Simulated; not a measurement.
# Sb2Na2Ti2O, PBE: a self-consistent calculation at fixed positions

Program: an electronic-structure code (development build), plane waves with its own PAW datasets. The cell is strained, with displaced atoms. It was generated, and needn't be a real material.

## Input

Lengths are in Å, energies in eV and positions fractional. Keys for the starting density, mixing and convergence are left out.

```yaml
crystal:
  lattice:
    - [0.078325, 4.127669, 0.060732]
    - [4.104268, 0.078325, -0.016368]
    - [2.123929, 1.981917, -8.43559]
  atoms:
    - { symbol: Sb, position: [0.145138, 0.135228, 0.749991] }
    - { symbol: Sb, position: [0.887585, 0.897314, 0.238722] }
    - { symbol: Na, position: [0.32021, 0.31327, 0.362528] }
    - { symbol: Na, position: [0.697941, 0.687446, 0.623684] }
    - { symbol: Ti, position: [0.473435, 0.998195, 0.99499] }
    - { symbol: Ti, position: [0.988186, 0.511816, 0.997301] }
    - { symbol: O, position: [0.495794, 0.496811, 0.99812] }
kpoints:
  mp_grid: { grid: [5, 5, 2], shift: [0.5, 0.5, 0.0] }
magnetization:
  spin_polarized: true
scf:
  occupations: { method: fermi_dirac }
hamiltonian:
  pseudopotentials: { kind: paw }
  xc: pbe
basis:
  ecutwfc: 420
```

## Result

- Free energy: -21513.6456 eV per cell, -3073.3779 eV per atom (its zero depends on the PAW datasets)
- Energy extrapolated to zero smearing: -21513.5973 eV per cell
- Valence electrons: 78
- k-points at the start of the run: 26
- Spin: collinear, with every site's spin moment under 0.01 μB

Electrons near each atom are the smooth valence density's integral over a sphere (radii in Å: Sb 1.40, Na 1.40, Ti 1.40, O 0.95). The spheres may overlap, only waves up to 11 Å⁻¹ are summed, and the values aren't ionic charges.

| Atom | Electrons |
|---|---|
| Sb 1 | 13.26 |
| Sb 2 | 13.27 |
| Na 3 | 8.31 |
| Na 4 | 8.30 |
| Ti 5 | 11.10 |
| Ti 6 | 11.07 |
| O 7 | 5.72 |

Long-wave Fourier components of the smooth valence density, as its integral over the cell times exp(-iG·r), in electrons:

| h k l | d, Å | Re | Im |
|---|---|---|---|
| 0 0 1 | 8.455 | 17.4 | 0.14 |
| 0 0 2 | 4.227 | -0.33 | -0.69 |
| 1 0 0 | 4.034 | 4.65 | -2.21 |
| 0 1 1 | 3.994 | 4.31 | -0.55 |
| 1 0 1 | 3.980 | 5.17 | -2.16 |
| 0 1 0 | 3.978 | 5.26 | -0.96 |
| 1 0 -1 | 3.376 | -5.29 | -0.13 |
| 0 1 2 | 3.330 | -4.85 | 2.23 |
| 0 1 -1 | 3.303 | -4.15 | 1.65 |
| 1 0 2 | 3.283 | -3.56 | -0.42 |
| 1 1 1 | 2.966 | 20.8 | -4.59 |
| 1 -1 0 | 2.854 | 20.6 | -2.83 |
| 0 0 3 | 2.818 | 26.3 | 2.27 |
| 1 1 0 | 2.811 | -18.4 | -0.55 |

This state isn't known to be the ground state.
